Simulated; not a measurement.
# Pd2FeC6N6, r2SCAN: a self-consistent calculation at fixed positions

Program: an electronic-structure code (development build), plane waves with its own PAW datasets. The cell is a known structure type with other elements put in, at an estimated volume. It was generated, and needn't be a real material.

## Input

Lengths are in Å, energies in eV and positions fractional. Keys for the starting density, mixing and convergence are left out.

```yaml
crystal:
  lattice:
    - [0.0, 5.028021, 5.028021]
    - [5.028021, 0.0, 5.028021]
    - [5.028021, 5.028021, 0.0]
  atoms:
    - { symbol: Pd, position: [0.5, 0.5, 0.5] }
    - { symbol: Pd, position: [0.25, 0.25, 0.25] }
    - { symbol: Fe, position: [0.0, 0.0, 0.0] }
    - { symbol: C, position: [0.81, 0.19, 0.19] }
    - { symbol: C, position: [0.81, 0.19, 0.81] }
    - { symbol: C, position: [0.19, 0.81, 0.81] }
    - { symbol: C, position: [0.19, 0.81, 0.19] }
    - { symbol: C, position: [0.81, 0.81, 0.19] }
    - { symbol: C, position: [0.19, 0.19, 0.81] }
    - { symbol: "N", position: [0.69, 0.31, 0.31] }
    - { symbol: "N", position: [0.69, 0.31, 0.69] }
    - { symbol: "N", position: [0.31, 0.69, 0.69] }
    - { symbol: "N", position: [0.31, 0.69, 0.31] }
    - { symbol: "N", position: [0.69, 0.69, 0.31] }
    - { symbol: "N", position: [0.31, 0.31, 0.69] }
kpoints:
  mp_grid: { grid: [3, 3, 3], shift: [0.0, 0.0, 0.0] }
magnetization:
  spin_polarized: false
scf:
  occupations: { method: fermi_dirac, width: 0.0108 }
  lower_state_search: "off"
hamiltonian:
  pseudopotentials: { kind: paw }
  xc: r2scan
basis:
  ecutwfc: 500
```

## Result

- Free energy: -22265.0347 eV per cell, -1484.3356 eV per atom (its zero depends on the PAW datasets)
- Energy extrapolated to zero smearing: -22265.0295 eV per cell
- Valence electrons: 106
- k-points at the start of the run: 4
- Spin: not polarised

Electrons near each atom are the smooth valence density's integral over a sphere (radii in Å: Pd 1.40, Fe 1.40, C 1.06, N 1.02). The spheres may overlap, only waves up to 11 Å⁻¹ are summed, and the values aren't ionic charges.

| Atom | Electrons |
|---|---|
| Pd 1 | 18.58 |
| Pd 2 | 16.92 |
| Fe 3 | 17.36 |
| C 4 | 4.43 |
| C 5 | 4.43 |
| C 6 | 4.43 |
| C 7 | 4.43 |
| C 8 | 4.43 |
| C 9 | 4.43 |
| N 10 | 5.36 |
| N 11 | 5.36 |
| N 12 | 5.36 |
| N 13 | 5.36 |
| N 14 | 5.36 |
| N 15 | 5.36 |

Long-wave Fourier components of the smooth valence density, as its integral over the cell times exp(-iG·r), in electrons:

| h k l | d, Å | Re | Im |
|---|---|---|---|
| 0 0 1 | 5.806 | -3.52 | -15.9 |
| 0 1 0 | 5.806 | -3.52 | -15.9 |
| 1 0 0 | 5.806 | -3.52 | -15.9 |
| 1 1 1 | 5.806 | -3.52 | 15.9 |
| 0 1 1 | 5.028 | 32.8 | 0.00 |
| 1 0 1 | 5.028 | 32.8 | 0.00 |
| 1 1 0 | 5.028 | 32.8 | 0.00 |
| 0 1 -1 | 3.555 | 32.6 | 0.00 |
| 1 0 -1 | 3.555 | 32.6 | 0.00 |
| 1 1 2 | 3.555 | 32.6 | 0.00 |
| 1 2 1 | 3.555 | 32.6 | 0.00 |
| 1 -1 0 | 3.555 | 32.6 | 0.00 |
| 2 1 1 | 3.555 | 32.6 | 0.00 |
| 0 1 2 | 3.032 | 0.57 | 11.9 |

This state isn't known to be the ground state.
